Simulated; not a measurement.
# Ni2F4, r2SCAN: a self-consistent calculation at fixed positions

Program: an electronic-structure code (development build), plane waves with its own PAW datasets. The cell is a known structure type with other elements put in, at an estimated volume. It was generated, and needn't be a real material.

## Input

Lengths are in Å, energies in eV and positions fractional. Keys for the starting density, mixing and convergence are left out.

```yaml
crystal:
  lattice:
    - [4.64728339, 0.0, 0.0]
    - [0.0, 4.64728339, 0.0]
    - [0.0, 0.0, 3.05489953]
  atoms:
    - { symbol: Ni, position: [0.0, 0.0, 0.0], spin: 2.0 }
    - { symbol: Ni, position: [0.5, 0.5, 0.5], spin: -2.0 }
    - { symbol: F, position: [0.304, 0.304, 0.0] }
    - { symbol: F, position: [0.696, 0.696, 0.0] }
    - { symbol: F, position: [0.804, 0.196, 0.5] }
    - { symbol: F, position: [0.196, 0.804, 0.5] }
kpoints:
  mp_grid: { grid: [4, 4, 6], shift: [0.0, 0.0, 0.5] }
magnetization:
  spin_polarized: true
scf:
  occupations: { method: fermi_dirac }
hamiltonian:
  pseudopotentials: { kind: paw }
  xc: r2scan
basis:
  ecutwfc: 500
```

## Result

- Free energy: -14931.5364 eV per cell, -2488.5894 eV per atom (its zero depends on the PAW datasets)
- Energy extrapolated to zero smearing: -14931.5364 eV per cell
- Valence electrons: 64
- k-points at the start of the run: 21
- Spin: collinear
- Total spin moment of the cell: about 0.0 μB

Electrons near each atom are the smooth valence density's integral over a sphere (radii in Å: Ni 1.38, F 0.96). The spheres may overlap, only waves up to 11 Å⁻¹ are summed, and the values aren't ionic charges. The spin moments are the program's own, from other spheres that don't overlap.

| Atom | Electrons | Spin moment, μB |
|---|---|---|
| Ni 1 | 17.62 | 1.71 |
| Ni 2 | 17.62 | -1.71 |
| F 3 | 6.76 | -0.04 |
| F 4 | 6.76 | -0.04 |
| F 5 | 6.76 | 0.04 |
| F 6 | 6.76 | 0.04 |

Long-wave Fourier components of the smooth valence density, as its integral over the cell times exp(-iG·r), in electrons:

| h k l | d, Å | Re | Im |
|---|---|---|---|
| 1 1 0 | 3.286 | 30.3 | 0.00 |
| 1 -1 0 | 3.286 | 30.3 | 0.00 |
| 0 1 1 | 2.553 | 18.1 | 0.00 |
| 0 1 -1 | 2.553 | 18.1 | 0.00 |
| 1 0 1 | 2.553 | 18.1 | 0.00 |
| 1 0 -1 | 2.553 | 18.1 | 0.00 |
| 0 2 0 | 2.324 | 9.09 | 0.00 |
| 2 0 0 | 2.324 | 9.09 | 0.00 |
| 1 1 1 | 2.237 | -15.9 | 0.00 |
| 1 1 -1 | 2.237 | -15.9 | 0.00 |
| 1 -1 1 | 2.237 | 15.9 | 0.00 |
| 1 -1 -1 | 2.237 | 15.9 | 0.00 |
| 1 2 0 | 2.078 | 9.88 | 0.00 |
| 1 -2 0 | 2.078 | -9.88 | 0.00 |

This state isn't known to be the ground state.
